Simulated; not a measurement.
# GaNb4S8, PBE: a self-consistent calculation at fixed positions

Program: an electronic-structure code (development build), plane waves with its own PAW datasets. The cell matches entry 4100183 of the Crystallography Open Database, at 0.992 times its volume per atom.

## Input

Lengths are in Å, energies in eV and positions fractional. Keys for the starting density, mixing and convergence are left out.

```yaml
crystal:
  lattice:
    - [0.0, 4.979356, 4.979356]
    - [4.979356, 0.0, 4.979356]
    - [4.979356, 4.979356, 0.0]
  atoms:
    - { symbol: Ga, position: [0.0, 0.0, 0.0] }
    - { symbol: Nb, position: [0.60535, 0.60535, 0.60535] }
    - { symbol: Nb, position: [0.18395, 0.60535, 0.60535] }
    - { symbol: Nb, position: [0.60535, 0.60535, 0.18395] }
    - { symbol: Nb, position: [0.60535, 0.18395, 0.60535] }
    - { symbol: S, position: [0.36717, 0.36717, 0.36717] }
    - { symbol: S, position: [0.89849, 0.36717, 0.36717] }
    - { symbol: S, position: [0.36717, 0.36717, 0.89849] }
    - { symbol: S, position: [0.36717, 0.89849, 0.36717] }
    - { symbol: S, position: [0.86705, 0.86705, 0.86705] }
    - { symbol: S, position: [0.39885, 0.86705, 0.86705] }
    - { symbol: S, position: [0.86705, 0.86705, 0.39885] }
    - { symbol: S, position: [0.86705, 0.39885, 0.86705] }
kpoints:
  mp_grid: { grid: [3, 3, 3], shift: [0.0, 0.0, 0.0] }
magnetization:
  spin_polarized: false
scf:
  occupations: { method: tetrahedron }
  lower_state_search: "off"
hamiltonian:
  pseudopotentials: { kind: paw }
  xc: pbe
basis:
  ecutwfc: 420
```

## Result

- Free energy: -29222.0368 eV per cell, -2247.8490 eV per atom (its zero depends on the PAW datasets)
- Valence electrons: 113
- k-points at the start of the run: 4
- Spin: not polarised

Electrons near each atom are the smooth valence density's integral over a sphere (radii in Å: Ga 1.40, Nb 1.40, S 1.32). The spheres may overlap, only waves up to 11 Å⁻¹ are summed, and the values aren't ionic charges.

| Atom | Electrons |
|---|---|
| Ga 1 | 12.29 |
| Nb 2 | 11.51 |
| Nb 3 | 11.51 |
| Nb 4 | 11.51 |
| Nb 5 | 11.51 |
| S 6 | 5.54 |
| S 7 | 5.54 |
| S 8 | 5.54 |
| S 9 | 5.54 |
| S 10 | 5.45 |
| S 11 | 5.45 |
| S 12 | 5.45 |
| S 13 | 5.45 |

Long-wave Fourier components of the smooth valence density, as its integral over the cell times exp(-iG·r), in electrons:

| h k l | d, Å | Re | Im |
|---|---|---|---|
| 0 1 0 | 5.750 | -9.46 | 9.77 |
| 1 0 0 | 5.750 | -9.46 | 9.77 |
| 1 1 1 | 5.750 | -9.46 | -9.77 |
| 0 0 1 | 5.750 | -9.46 | 9.77 |
| 0 1 1 | 4.979 | 17.4 | 0.00 |
| 1 0 1 | 4.979 | 17.4 | 0.00 |
| 1 1 0 | 4.979 | 17.4 | 0.00 |
| 1 2 1 | 3.521 | 11.8 | 0.00 |
| 1 -1 0 | 3.521 | 11.8 | 0.00 |
| 2 1 1 | 3.521 | 11.8 | 0.00 |
| 0 1 -1 | 3.521 | 11.8 | 0.00 |
| 1 0 -1 | 3.521 | 11.8 | 0.00 |
| 1 1 2 | 3.521 | 11.8 | 0.00 |
| 0 2 1 | 3.003 | 15.7 | 9.36 |

This state isn't known to be the ground state.
